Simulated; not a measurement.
# Na4Mg2Pb2, r2SCAN: a self-consistent calculation at fixed positions

Program: an electronic-structure code (development build), plane waves with its own PAW datasets. The cell is a known structure type with other elements put in, at an estimated volume, with no exact symmetry. It was generated, and needn't be a real material.

## Input

Lengths are in Å, energies in eV and positions fractional. Keys for the starting density, mixing and convergence are left out.

```yaml
crystal:
  lattice:
    - [5.12549232, -0.05017298, -0.11385388]
    - [-2.60619696, 4.47733669, -0.00843351]
    - [-0.22661619, -0.15021997, 9.92132686]
  atoms:
    - { symbol: Na, position: [0.315549, 0.680633, 0.586843] }
    - { symbol: Na, position: [0.69004, 0.335045, 0.051935] }
    - { symbol: Na, position: [0.327242, 0.650331, 0.912779] }
    - { symbol: Na, position: [0.597174, 0.286587, 0.389322] }
    - { symbol: Mg, position: [0.045437, 0.035621, 0.226463] }
    - { symbol: Mg, position: [0.043923, 0.966277, 0.757754] }
    - { symbol: Pb, position: [0.308291, 0.660774, 0.212256] }
    - { symbol: Pb, position: [0.668536, 0.332579, 0.744341] }
kpoints:
  mp_grid: { grid: [4, 4, 2], shift: [0.5, 0.0, 0.0] }
magnetization:
  spin_polarized: false
scf:
  occupations: { method: fermi_dirac, width: 0.0243 }
  lower_state_search: "off"
hamiltonian:
  pseudopotentials: { kind: paw }
  xc: r2scan
basis:
  ecutwfc: 500
```

## Result

- Free energy: -33650.2902 eV per cell, -4206.2863 eV per atom (its zero depends on the PAW datasets)
- Energy extrapolated to zero smearing: -33650.2902 eV per cell
- Valence electrons: 84
- k-points at the start of the run: 16
- Spin: not polarised

Electrons near each atom are the smooth valence density's integral over a sphere (radii in Å: Na 1.40, Mg 1.40, Pb 1.40). The spheres may overlap, only waves up to 11 Å⁻¹ are summed, and the values aren't ionic charges.

| Atom | Electrons |
|---|---|
| Na 1 | 8.24 |
| Na 2 | 8.30 |
| Na 3 | 8.31 |
| Na 4 | 8.24 |
| Mg 5 | 8.83 |
| Mg 6 | 8.84 |
| Pb 7 | 12.19 |
| Pb 8 | 12.20 |

Long-wave Fourier components of the smooth valence density, as the integral over the cell of the density times exp(-iG·r), in electrons:

| h k l | d, Å | Re | Im |
|---|---|---|---|
| 0 0 1 | 9.910 | 6.04 | 1.12 |
| 0 0 2 | 4.955 | -22.7 | -4.52 |
| 1 -1 0 | 4.479 | -12.1 | -5.48 |
| 0 1 0 | 4.450 | -7.99 | -1.21 |
| 1 0 0 | 4.400 | -8.62 | -7.38 |
| 1 -1 -1 | 4.119 | -7.40 | 3.74 |
| 0 1 -1 | 4.107 | -2.97 | 2.27 |
| 1 0 -1 | 4.104 | 8.30 | 0.46 |
| 1 -1 1 | 4.044 | 6.20 | 1.36 |
| 0 1 1 | 4.014 | -2.87 | -0.33 |
| 1 0 1 | 3.943 | -2.94 | 0.71 |
| 1 0 -2 | 3.382 | -9.26 | 7.98 |
| 1 -1 -2 | 3.364 | -17.0 | 2.36 |
| 0 1 -2 | 3.362 | -18.0 | 0.00 |

This state isn't known to be the ground state.
